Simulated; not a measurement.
# CuO, PBEsol +U: a self-consistent calculation at fixed positions

Program: an electronic-structure code (development build), plane waves with its own PAW datasets. The cell is a known structure type with other elements put in, at an estimated volume. It was generated, and needn't be a real material.

## Input

Lengths are in Å, energies in eV and positions fractional. Keys for the starting density, mixing and convergence are left out.

```yaml
crystal:
  lattice:
    - [0.0, 2.24130666, 2.24130666]
    - [2.24130666, 0.0, 2.24130666]
    - [2.24130666, 2.24130666, 0.0]
  atoms:
    - { symbol: Cu, position: [0.0, 0.0, 0.0], spin: 1.0 }
    - { symbol: O, position: [0.25, 0.25, 0.25] }
kpoints:
  mp_grid: { grid: [7, 7, 7], shift: [0.0, 0.0, 0.0] }
magnetization:
  spin_polarized: true
scf:
  occupations: { method: fermi_dirac }
hamiltonian:
  pseudopotentials: { kind: paw }
  xc: pbesol
  hubbard:
    projectors: all-electron-ortho-atomic
    sites: [{ species: Cu, l: d, u_eff: 6.47 }]
basis:
  ecutwfc: 420
```

## Result

- Free energy: -7146.4355 eV per cell, -3573.2177 eV per atom (its zero depends on the PAW datasets)
- Energy extrapolated to zero smearing: -7146.4073 eV per cell
- Valence electrons: 25
- k-points at the start of the run: 20
- Spin: collinear
- Total spin moment of the cell: about 0.6 μB

Electrons near each atom are the smooth valence density's integral over a sphere (radii in Å: Cu 1.40, O 0.95). The spheres may overlap, only waves up to 11 Å⁻¹ are summed, and the values aren't ionic charges. The spin moments are the program's own, from other spheres that don't overlap.

| Atom | Electrons | Spin moment, μB |
|---|---|---|
| Cu 1 | 19.27 | 0.27 |
| O 2 | 5.60 | 0.28 |

Eigenvalues of the Hubbard occupation matrices (spin up; spin down):

- Cu 1 3d: 0.97 0.97 0.97 1.00 1.00; 0.90 0.90 0.90 0.98 0.98

Long-wave Fourier components of the smooth valence density, as its integral over the cell times exp(-iG·r), in electrons:

| h k l | d, Å | Re | Im |
|---|---|---|---|
| 0 0 1 | 2.588 | 13.5 | -3.93 |
| 0 1 0 | 2.588 | 13.5 | -3.93 |
| 1 0 0 | 2.588 | 13.5 | -3.93 |
| 1 1 1 | 2.588 | 13.5 | 3.93 |
| 0 1 1 | 2.241 | 9.01 | 0.00 |
| 1 0 1 | 2.241 | 9.01 | 0.00 |
| 1 1 0 | 2.241 | 9.01 | 0.00 |
| 1 2 1 | 1.585 | 11.2 | 0.00 |
| 2 1 1 | 1.585 | 11.2 | 0.00 |
| 0 1 -1 | 1.585 | 11.2 | 0.00 |
| 1 0 -1 | 1.585 | 11.2 | 0.00 |
| 1 1 2 | 1.585 | 11.2 | 0.00 |
| 1 -1 0 | 1.585 | 11.2 | 0.00 |
| 0 1 2 | 1.352 | 7.54 | 1.36 |

This state isn't known to be the ground state.
